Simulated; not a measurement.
# Br2Ba2Ge2, a composed functional: a self-consistent calculation at fixed positions

Program: an electronic-structure code (development build), plane waves with its own PAW datasets. The cell is a known structure type with other elements put in, at an estimated volume. It was generated, and needn't be a real material.

## Input

Lengths are in Å, energies in eV and positions fractional. Keys for the starting density, mixing and convergence are left out.

```yaml
crystal:
  lattice:
    - [4.698594, 0.0, 0.0]
    - [0.0, 4.698594, 0.0]
    - [0.0, 0.0, 7.661652]
  atoms:
    - { symbol: Br, position: [0.25, 0.25, 0.6556] }
    - { symbol: Br, position: [0.75, 0.75, 0.3444] }
    - { symbol: Ba, position: [0.25, 0.25, 0.196] }
    - { symbol: Ba, position: [0.75, 0.75, 0.804] }
    - { symbol: Ge, position: [0.75, 0.25, 0.0] }
    - { symbol: Ge, position: [0.25, 0.75, 0.0] }
kpoints:
  mp_grid: { grid: [4, 4, 3], shift: [0.0, 0.0, 0.0] }
magnetization:
  spin_polarized: false
scf:
  occupations: { method: fermi_dirac }
  lower_state_search: "off"
hamiltonian:
  pseudopotentials: { kind: paw }
  xc: { exchange: r2scan, correlation: pbesol }
basis:
  ecutwfc: 500
```

## Result

- Free energy: -26165.6918 eV per cell, -4360.9486 eV per atom (its zero depends on the PAW datasets)
- Energy extrapolated to zero smearing: -26165.6353 eV per cell
- Valence electrons: 62
- k-points at the start of the run: 12
- Spin: not polarised

Electrons near each atom are the smooth valence density's integral over a sphere (radii in Å: Br 1.40, Ba 1.40, Ge 1.40). The spheres may overlap, only waves up to 11 Å⁻¹ are summed, and the values aren't ionic charges.

| Atom | Electrons |
|---|---|
| Br 1 | 6.09 |
| Br 2 | 6.09 |
| Ba 3 | 7.57 |
| Ba 4 | 7.57 |
| Ge 5 | 12.99 |
| Ge 6 | 12.99 |

Long-wave Fourier components of the smooth valence density, as its integral over the cell times exp(-iG·r), in electrons:

| h k l | d, Å | Re | Im |
|---|---|---|---|
| 0 0 1 | 7.662 | 24.8 | 0.00 |
| 0 1 1 | 4.005 | -2.64 | 0.00 |
| 0 1 -1 | 4.005 | 2.64 | 0.00 |
| 1 0 1 | 4.005 | -2.64 | 0.00 |
| 1 0 -1 | 4.005 | 2.64 | 0.00 |
| 0 0 2 | 3.831 | 11.3 | 0.00 |
| 1 1 0 | 3.322 | 5.37 | 0.00 |
| 1 -1 0 | 3.322 | -5.37 | 0.00 |
| 1 1 1 | 3.048 | 20.5 | 0.00 |
| 1 1 -1 | 3.048 | 20.5 | 0.00 |
| 1 -1 1 | 3.048 | -20.5 | 0.00 |
| 1 -1 -1 | 3.048 | -20.5 | 0.00 |
| 0 1 2 | 2.969 | -9.47 | 0.00 |
| 0 1 -2 | 2.969 | 9.47 | 0.00 |

This state isn't known to be the ground state.
